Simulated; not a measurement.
# Sr2Cu6P5, PBE: a self-consistent calculation at fixed positions

Program: an electronic-structure code (development build), plane waves with its own PAW datasets. The cell is strained, with displaced atoms. It was generated, and needn't be a real material.

## Input

Lengths are in Å, energies in eV and positions fractional. Keys for the starting density, mixing and convergence are left out.

```yaml
crystal:
  lattice:
    - [-0.031372, 4.108043, 0.054384]
    - [4.220875, -0.031372, 0.009144]
    - [2.067372, 1.875498, -11.993237]
  atoms:
    - { symbol: Sr, position: [0.344264, 0.387897, 0.288619] }
    - { symbol: Sr, position: [0.665938, 0.640865, 0.710138] }
    - { symbol: Cu, position: [0.107735, 0.560132, 0.884681] }
    - { symbol: Cu, position: [0.532182, 0.057009, 0.901578] }
    - { symbol: Cu, position: [0.883094, 0.438204, 0.100114] }
    - { symbol: Cu, position: [0.452598, 0.954804, 0.095571] }
    - { symbol: Cu, position: [0.685554, 0.23718, 0.502212] }
    - { symbol: Cu, position: [0.297787, 0.793935, 0.509931] }
    - { symbol: P, position: [0.483699, 0.473399, 0.010698] }
    - { symbol: P, position: [0.070737, 0.082122, 0.795339] }
    - { symbol: P, position: [0.912683, 0.905168, 0.21212] }
    - { symbol: P, position: [0.155678, 0.184746, 0.622836] }
    - { symbol: P, position: [0.765353, 0.802177, 0.396217] }
kpoints:
  mp_grid: { grid: [5, 4, 2], shift: [0.5, 0.5, 0.5] }
magnetization:
  spin_polarized: false
scf:
  occupations: { method: fermi_dirac }
  lower_state_search: "off"
hamiltonian:
  pseudopotentials: { kind: paw }
  xc: pbe
basis:
  ecutwfc: 420
```

## Result

- Free energy: -50622.4630 eV per cell, -3894.0356 eV per atom (its zero depends on the PAW datasets)
- Energy extrapolated to zero smearing: -50622.4153 eV per cell
- Valence electrons: 159
- k-points at the start of the run: 20
- Spin: not polarised

Electrons near each atom are the smooth valence density's integral over a sphere (radii in Å: Sr 1.40, Cu 1.40, P 1.39). The spheres may overlap, only waves up to 11 Å⁻¹ are summed, and the values aren't ionic charges.

| Atom | Electrons |
|---|---|
| Sr 1 | 8.15 |
| Sr 2 | 8.20 |
| Cu 3 | 18.79 |
| Cu 4 | 18.79 |
| Cu 5 | 18.89 |
| Cu 6 | 18.87 |
| Cu 7 | 18.66 |
| Cu 8 | 18.73 |
| P 9 | 5.04 |
| P 10 | 5.03 |
| P 11 | 4.77 |
| P 12 | 4.90 |
| P 13 | 4.79 |

Long-wave Fourier components of the smooth valence density, as its integral over the cell times exp(-iG·r), in electrons:

| h k l | d, Å | Re | Im |
|---|---|---|---|
| 0 0 1 | 12.022 | 17.8 | 3.11 |
| 0 0 2 | 6.011 | 39.1 | -2.19 |
| 0 1 0 | 4.160 | 1.79 | -1.27 |
| 0 1 1 | 4.154 | -9.71 | -1.34 |
| 1 0 0 | 4.066 | -20.5 | -0.69 |
| 1 0 1 | 4.030 | 8.39 | 1.58 |
| 0 0 3 | 4.007 | -44.5 | 0.70 |
| 0 1 -1 | 3.742 | -0.05 | -2.05 |
| 0 1 2 | 3.727 | 10.5 | -4.07 |
| 1 0 -1 | 3.695 | -1.56 | -2.30 |
| 1 0 2 | 3.616 | -4.80 | 1.50 |
| 0 1 -2 | 3.179 | 10.5 | -1.19 |
| 1 0 -2 | 3.165 | -27.5 | 0.26 |
| 0 1 3 | 3.165 | -4.52 | 1.49 |

This state isn't known to be the ground state.
